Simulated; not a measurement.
# Na2Te, PBE: a self-consistent calculation at fixed positions

Program: an electronic-structure code (development build), plane waves with its own PAW datasets. The cell matches entry 1010877 of the Crystallography Open Database, at 1.042 times its volume per atom.

## Input

Lengths are in Å, energies in eV and positions fractional. Keys for the starting density, mixing and convergence are left out.

```yaml
crystal:
  lattice:
    - [0.0, 3.707997, 3.707997]
    - [3.707997, 0.0, 3.707997]
    - [3.707997, 3.707997, 0.0]
  atoms:
    - { symbol: Na, position: [0.25, 0.25, 0.25] }
    - { symbol: Na, position: [0.75, 0.75, 0.75] }
    - { symbol: Te, position: [0.0, 0.0, 0.0] }
kpoints:
  mp_grid: { grid: [4, 4, 4], shift: [0.0, 0.0, 0.0] }
magnetization:
  spin_polarized: false
scf:
  occupations: { method: fermi_dirac }
  lower_state_search: "off"
hamiltonian:
  pseudopotentials: { kind: paw }
  xc: pbe
basis:
  ecutwfc: 420
```

## Result

- Free energy: -9955.5955 eV per cell, -3318.5318 eV per atom (its zero depends on the PAW datasets)
- Energy extrapolated to zero smearing: -9955.5955 eV per cell
- Valence electrons: 34
- k-points at the start of the run: 8
- Spin: not polarised

Electrons near each atom are the smooth valence density's integral over a sphere (radii in Å: Na 1.40, Te 1.40). The spheres may overlap, only waves up to 11 Å⁻¹ are summed, and the values aren't ionic charges.

| Atom | Electrons |
|---|---|
| Na 1 | 8.22 |
| Na 2 | 8.22 |
| Te 3 | 14.17 |

Long-wave Fourier components of the smooth valence density, as its integral over the cell times exp(-iG·r), in electrons:

| h k l | d, Å | Re | Im |
|---|---|---|---|
| 0 0 1 | 4.282 | 12.2 | 0.00 |
| 0 1 0 | 4.282 | 12.2 | 0.00 |
| 1 0 0 | 4.282 | 12.2 | 0.00 |
| 1 1 1 | 4.282 | 12.2 | 0.00 |
| 0 1 1 | 3.708 | -3.18 | 0.00 |
| 1 0 1 | 3.708 | -3.18 | 0.00 |
| 1 1 0 | 3.708 | -3.18 | 0.00 |
| 1 2 1 | 2.622 | 20.7 | 0.00 |
| 2 1 1 | 2.622 | 20.7 | 0.00 |
| 0 1 -1 | 2.622 | 20.7 | 0.00 |
| 1 0 -1 | 2.622 | 20.7 | 0.00 |
| 1 1 2 | 2.622 | 20.7 | 0.00 |
| 1 -1 0 | 2.622 | 20.7 | 0.00 |
| 0 1 2 | 2.236 | 6.79 | 0.00 |

This state isn't known to be the ground state.
